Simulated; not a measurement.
# F6NaYCs2, PBE: a self-consistent calculation at fixed positions

Program: an electronic-structure code (development build), plane waves with its own PAW datasets. The cell is a known structure type with other elements put in, at an estimated volume. It was generated, and needn't be a real material.

## Input

Lengths are in Å, energies in eV and positions fractional. Keys for the starting density, mixing and convergence are left out.

```yaml
crystal:
  lattice:
    - [0.0, 4.671391, 4.671391]
    - [4.671391, 0.0, 4.671391]
    - [4.671391, 4.671391, 0.0]
  atoms:
    - { symbol: F, position: [0.775, 0.225, 0.225] }
    - { symbol: F, position: [0.225, 0.775, 0.225] }
    - { symbol: F, position: [0.225, 0.775, 0.775] }
    - { symbol: F, position: [0.775, 0.225, 0.775] }
    - { symbol: F, position: [0.225, 0.225, 0.775] }
    - { symbol: F, position: [0.775, 0.775, 0.225] }
    - { symbol: Na, position: [0.5, 0.5, 0.5] }
    - { symbol: "Y", position: [0.0, 0.0, 0.0] }
    - { symbol: Cs, position: [0.25, 0.25, 0.25] }
    - { symbol: Cs, position: [0.75, 0.75, 0.75] }
kpoints:
  mp_grid: { grid: [4, 4, 4], shift: [0.0, 0.0, 0.0] }
magnetization:
  spin_polarized: false
scf:
  occupations: { method: fermi_dirac, width: 0.0478 }
  lower_state_search: "off"
hamiltonian:
  pseudopotentials: { kind: paw }
  xc: pbe
basis:
  ecutwfc: 420
```

## Result

- Free energy: -21543.0345 eV per cell, -2154.3035 eV per atom (its zero depends on the PAW datasets)
- Energy extrapolated to zero smearing: -21543.0345 eV per cell
- Valence electrons: 80
- k-points at the start of the run: 8
- Spin: not polarised

Electrons near each atom are the smooth valence density's integral over a sphere (radii in Å: F 0.96, Na 1.40, Y 1.40, Cs 1.40). The spheres may overlap, only waves up to 11 Å⁻¹ are summed, and the values aren't ionic charges.

| Atom | Electrons |
|---|---|
| F 1 | 6.72 |
| F 2 | 6.72 |
| F 3 | 6.72 |
| F 4 | 6.72 |
| F 5 | 6.72 |
| F 6 | 6.72 |
| Na 7 | 8.16 |
| Y 8 | 9.39 |
| Cs 9 | 6.69 |
| Cs 10 | 6.69 |

Long-wave Fourier components of the smooth valence density, as its integral over the cell times exp(-iG·r), in electrons:

| h k l | d, Å | Re | Im |
|---|---|---|---|
| 1 1 1 | 5.394 | 6.59 | 0.00 |
| 0 0 1 | 5.394 | 6.59 | 0.00 |
| 0 1 0 | 5.394 | 6.59 | 0.00 |
| 1 0 0 | 5.394 | 6.59 | 0.00 |
| 0 1 1 | 4.671 | 17.9 | 0.00 |
| 1 0 1 | 4.671 | 17.9 | 0.00 |
| 1 1 0 | 4.671 | 17.9 | 0.00 |
| 1 1 2 | 3.303 | 9.39 | 0.00 |
| 1 -1 0 | 3.303 | 9.39 | 0.00 |
| 0 1 -1 | 3.303 | 9.39 | 0.00 |
| 1 0 -1 | 3.303 | 9.39 | 0.00 |
| 1 2 1 | 3.303 | 9.39 | 0.00 |
| 2 1 1 | 3.303 | 9.39 | 0.00 |
| 0 1 2 | 2.817 | -3.05 | 0.00 |

This state isn't known to be the ground state.
